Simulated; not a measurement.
# SrPt3AgNb, r2SCAN: a self-consistent calculation at fixed positions

Program: an electronic-structure code (development build), plane waves with its own PAW datasets. The cell is a crystal's, with a point defect. It was generated, and needn't be a real material.

## Input

Lengths are in Å, energies in eV and positions fractional. Keys for the starting density, mixing and convergence are left out.

```yaml
crystal:
  lattice:
    - [5.742253, 0.008772, 0.022004]
    - [-2.863529, 4.991082, -0.011132]
    - [0.01513, -0.000103, 3.970231]
  atoms:
    - { symbol: Sr, position: [0.991415, 0.006247, 0.978322] }
    - { symbol: Pt, position: [0.507171, 0.005956, 0.489596] }
    - { symbol: Pt, position: [0.523135, 0.49459, 0.484542] }
    - { symbol: Pt, position: [0.989668, 0.506873, 0.511254] }
    - { symbol: Ag, position: [0.683662, 0.341571, 0.973713] }
    - { symbol: Nb, position: [0.315057, 0.663877, 0.974305] }
kpoints:
  mp_grid: { grid: [4, 4, 5], shift: [0.0, 0.5, 0.5] }
magnetization:
  spin_polarized: false
scf:
  occupations: { method: fermi_dirac, width: 0.0213 }
  lower_state_search: "off"
hamiltonian:
  pseudopotentials: { kind: paw }
  xc: r2scan
basis:
  ecutwfc: 500
```

## Result

- Free energy: -53334.5258 eV per cell, -8889.0876 eV per atom (its zero depends on the PAW datasets)
- Energy extrapolated to zero smearing: -53334.5217 eV per cell
- Valence electrons: 96
- k-points at the start of the run: 40
- Spin: not polarised

Electrons near each atom are the smooth valence density's integral over a sphere (radii in Å: Sr 1.40, Pt 1.40, Ag 1.40, Nb 1.40). The spheres may overlap, only waves up to 11 Å⁻¹ are summed, and the values aren't ionic charges.

| Atom | Electrons |
|---|---|
| Sr 1 | 8.06 |
| Pt 2 | 17.19 |
| Pt 3 | 17.20 |
| Pt 4 | 17.35 |
| Ag 5 | 18.72 |
| Nb 6 | 11.48 |

Long-wave Fourier components of the smooth valence density, as its integral over the cell times exp(-iG·r), in electrons:

| h k l | d, Å | Re | Im |
|---|---|---|---|
| 0 1 0 | 4.995 | -21.7 | -5.70 |
| 1 0 0 | 4.985 | -18.1 | 9.81 |
| 1 -1 0 | 4.972 | -22.5 | -8.88 |
| 0 0 1 | 3.970 | -10.8 | 3.46 |
| 1 0 1 | 3.116 | 7.11 | 4.81 |
| 1 -1 1 | 3.112 | 5.76 | -3.93 |
| 0 1 -1 | 3.108 | 4.63 | -3.21 |
| 0 1 1 | 3.108 | 6.13 | -6.29 |
| 1 0 -1 | 3.096 | 8.69 | 0.92 |
| 1 -1 -1 | 3.092 | 4.31 | 0.69 |
| 1 1 0 | 2.885 | 12.2 | -1.53 |
| 1 -2 0 | 2.877 | 12.5 | 4.54 |
| 2 -1 0 | 2.871 | 12.7 | 1.03 |
| 0 2 0 | 2.498 | 23.2 | 3.98 |

This state isn't known to be the ground state.
